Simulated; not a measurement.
# Ba3In2O6, r2SCAN: a self-consistent calculation at fixed positions

Program: an electronic-structure code (development build), plane waves with its own PAW datasets. The cell is strained, with displaced atoms. It was generated, and needn't be a real material.

## Input

Lengths are in Å, energies in eV and positions fractional. Keys for the starting density, mixing and convergence are left out.

```yaml
crystal:
  lattice:
    - [0.038026, 4.134698, 0.011172]
    - [4.17858, 0.038026, 0.07112]
    - [1.923963, 2.057405, -10.78405]
  atoms:
    - { symbol: Ba, position: [0.492143, 0.522196, 0.007321] }
    - { symbol: Ba, position: [0.297256, 0.335614, 0.378575] }
    - { symbol: Ba, position: [0.615897, 0.659337, 0.639308] }
    - { symbol: In, position: [0.084657, 0.062755, 0.801083] }
    - { symbol: In, position: [0.892314, 0.956397, 0.200549] }
    - { symbol: O, position: [0.612369, 0.0821, 0.832269] }
    - { symbol: O, position: [0.099374, 0.611192, 0.830487] }
    - { symbol: O, position: [0.410895, 0.845614, 0.174059] }
    - { symbol: O, position: [0.911534, 0.446061, 0.152899] }
    - { symbol: O, position: [0.182119, 0.207837, 0.612593] }
    - { symbol: O, position: [0.802786, 0.820643, 0.3774] }
kpoints:
  mp_grid: { grid: [5, 4, 2], shift: [0.0, 0.0, 0.5] }
magnetization:
  spin_polarized: false
scf:
  occupations: { method: fermi_dirac }
  lower_state_search: "off"
hamiltonian:
  pseudopotentials: { kind: paw }
  xc: r2scan
basis:
  ecutwfc: 500
```

## Result

- Free energy: -32537.4770 eV per cell, -2957.9525 eV per atom (its zero depends on the PAW datasets)
- Energy extrapolated to zero smearing: -32537.4770 eV per cell
- Valence electrons: 92
- k-points at the start of the run: 20
- Spin: not polarised

Electrons near each atom are the smooth valence density's integral over a sphere (radii in Å: Ba 1.40, In 1.40, O 0.95). The spheres may overlap, only waves up to 11 Å⁻¹ are summed, and the values aren't ionic charges.

| Atom | Electrons |
|---|---|
| Ba 1 | 7.47 |
| Ba 2 | 7.37 |
| Ba 3 | 7.38 |
| In 4 | 12.16 |
| In 5 | 11.93 |
| O 6 | 5.74 |
| O 7 | 5.77 |
| O 8 | 5.70 |
| O 9 | 5.71 |
| O 10 | 5.68 |
| O 11 | 5.70 |

Long-wave Fourier components of the smooth valence density, as its integral over the cell times exp(-iG·r), in electrons:

| h k l | d, Å | Re | Im |
|---|---|---|---|
| 0 0 1 | 10.820 | 7.54 | 0.17 |
| 0 0 2 | 5.410 | -21.3 | -0.54 |
| 0 1 0 | 4.127 | 8.62 | 2.71 |
| 0 1 1 | 4.075 | 7.50 | 3.36 |
| 1 0 0 | 4.064 | 8.39 | -0.20 |
| 1 0 1 | 4.057 | 10.5 | 1.75 |
| 0 1 -1 | 3.669 | -7.87 | 1.72 |
| 0 0 3 | 3.607 | -16.4 | -2.01 |
| 1 0 -1 | 3.595 | -9.17 | 1.92 |
| 1 0 2 | 3.579 | -10.6 | 0.28 |
| 0 1 2 | 3.562 | -14.5 | 1.55 |
| 0 1 -2 | 3.058 | -16.2 | -5.71 |
| 1 0 -2 | 2.997 | -14.0 | -3.06 |
| 1 0 3 | 2.982 | -15.3 | -1.88 |

This state isn't known to be the ground state.
